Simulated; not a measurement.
# V3Ta, a composed functional: a self-consistent calculation at fixed positions

Program: an electronic-structure code (development build), plane waves with its own PAW datasets. The cell is a known structure type with other elements put in, at an estimated volume. It was generated, and needn't be a real material.

## Input

Lengths are in Å, energies in eV and positions fractional. Keys for the starting density, mixing and convergence are left out.

```yaml
crystal:
  lattice:
    - [3.858109, 0.0, 0.0]
    - [0.0, 3.858109, 0.0]
    - [0.0, 0.0, 3.858109]
  atoms:
    - { symbol: V, position: [0.0, 0.5, 0.5], spin: 2.0 }
    - { symbol: V, position: [0.5, 0.0, 0.5], spin: 2.0 }
    - { symbol: V, position: [0.5, 0.5, 0.0], spin: 2.0 }
    - { symbol: Ta, position: [0.0, 0.0, 0.0] }
kpoints:
  mp_grid: { grid: [5, 5, 5], shift: [0, 0, 0] }
magnetization:
  spin_polarized: true
scf:
  occupations: { method: fermi_dirac }
hamiltonian:
  pseudopotentials: { kind: paw }
  xc:
    exchange: pbe
    correlation: pbe
    exx: { coeff: 0.241, omega: 0.177 }
basis:
  ecutwfc: 420
```

## Result

- Free energy: -18664.5948 eV per cell, -4666.1487 eV per atom (its zero depends on the PAW datasets)
- Energy extrapolated to zero smearing: -18664.5494 eV per cell
- Valence electrons: 52
- k-points at the start of the run: 10
- Spin: collinear
- Total spin moment of the cell: about 1.3 μB

Electrons near each atom are the smooth valence density's integral over a sphere (radii in Å: V 1.40, Ta 1.40). The spheres may overlap, only waves up to 11 Å⁻¹ are summed, and the values aren't ionic charges. The spin moments are the program's own, from other spheres that don't overlap.

| Atom | Electrons | Spin moment, μB |
|---|---|---|
| V 1 | 12.50 | -1.73 |
| V 2 | 12.50 | 1.58 |
| V 3 | 12.50 | 1.58 |
| Ta 4 | 11.50 | -0.21 |

Long-wave Fourier components of the smooth valence density, as its integral over the cell times exp(-iG·r), in electrons:

| h k l | d, Å | Re | Im |
|---|---|---|---|
| 0 0 1 | 3.858 | -1.34 | 0.00 |
| 0 1 0 | 3.858 | -1.34 | 0.00 |
| 1 0 0 | 3.858 | -1.33 | 0.00 |
| 0 1 1 | 2.728 | -1.94 | 0.00 |
| 0 1 -1 | 2.728 | -1.94 | 0.00 |
| 1 0 1 | 2.728 | -1.93 | 0.00 |
| 1 0 -1 | 2.728 | -1.93 | 0.00 |
| 1 1 0 | 2.728 | -1.93 | 0.00 |
| 1 -1 0 | 2.728 | -1.93 | 0.00 |
| 1 1 1 | 2.228 | 23.3 | 0.00 |
| 1 1 -1 | 2.228 | 23.3 | 0.00 |
| 1 -1 1 | 2.228 | 23.3 | 0.00 |
| 1 -1 -1 | 2.228 | 23.3 | 0.00 |
| 0 0 2 | 1.929 | 19.5 | 0.00 |

This state isn't known to be the ground state.
